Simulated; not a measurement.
# Be4Sr2Pt4, PBE: a self-consistent calculation at fixed positions

Program: an electronic-structure code (development build), plane waves with its own PAW datasets. The cell is a known structure type with other elements put in, at an estimated volume. It was generated, and needn't be a real material.

## Input

Lengths are in Å, energies in eV and positions fractional. Keys for the starting density, mixing and convergence are left out.

```yaml
crystal:
  lattice:
    - [-3.020904, 3.020904, 4.058053]
    - [3.020904, -3.020904, 4.058053]
    - [3.020904, 3.020904, -4.058053]
  atoms:
    - { symbol: Be, position: [0.872, 0.372, 0.244] }
    - { symbol: Be, position: [0.372, 0.128, 0.5] }
    - { symbol: Be, position: [0.128, 0.628, 0.756] }
    - { symbol: Be, position: [0.628, 0.872, 0.5] }
    - { symbol: Sr, position: [0.25, 0.25, 0.0] }
    - { symbol: Sr, position: [0.75, 0.75, 0.0] }
    - { symbol: Pt, position: [0.333, 0.833, 0.166] }
    - { symbol: Pt, position: [0.833, 0.667, 0.5] }
    - { symbol: Pt, position: [0.667, 0.167, 0.834] }
    - { symbol: Pt, position: [0.167, 0.333, 0.5] }
kpoints:
  mp_grid: { grid: [4, 4, 4], shift: [0.0, 0.0, 0.0] }
magnetization:
  spin_polarized: false
scf:
  occupations: { method: tetrahedron }
  lower_state_search: "off"
hamiltonian:
  pseudopotentials: { kind: paw }
  xc: pbe
basis:
  ecutwfc: 420
```

## Result

- Free energy: -57537.6978 eV per cell, -5753.7698 eV per atom (its zero depends on the PAW datasets)
- Valence electrons: 100
- k-points at the start of the run: 13
- Spin: not polarised

Electrons near each atom are the smooth valence density's integral over a sphere (radii in Å: Be 1.31, Sr 1.40, Pt 1.40). The spheres may overlap, only waves up to 11 Å⁻¹ are summed, and the values aren't ionic charges.

| Atom | Electrons |
|---|---|
| Be 1 | 6.37 |
| Be 2 | 6.37 |
| Be 3 | 6.37 |
| Be 4 | 6.37 |
| Sr 5 | 8.23 |
| Sr 6 | 8.23 |
| Pt 7 | 17.85 |
| Pt 8 | 17.85 |
| Pt 9 | 17.85 |
| Pt 10 | 17.85 |

Long-wave Fourier components of the smooth valence density, as its integral over the cell times exp(-iG·r), in electrons:

| h k l | d, Å | Re | Im |
|---|---|---|---|
| 0 0 1 | 4.272 | -3.10 | 0.00 |
| 1 -1 0 | 4.272 | -3.10 | 0.00 |
| 1 1 -1 | 4.058 | 46.1 | 0.00 |
| 1 -1 1 | 3.021 | -12.8 | 0.00 |
| 1 -1 -1 | 3.021 | -12.8 | 0.00 |
| 0 2 -1 | 2.942 | -20.9 | 0.00 |
| 1 1 0 | 2.942 | -20.9 | 0.00 |
| 1 1 -2 | 2.942 | -20.9 | 0.00 |
| 2 0 -1 | 2.942 | -20.9 | 0.00 |
| 0 1 1 | 2.564 | 26.4 | 0.00 |
| 0 1 -2 | 2.564 | -26.4 | 0.00 |
| 1 0 1 | 2.564 | -26.4 | 0.00 |
| 1 0 -2 | 2.564 | 26.4 | 0.00 |
| 1 -2 0 | 2.564 | -26.4 | 0.00 |

This state isn't known to be the ground state.
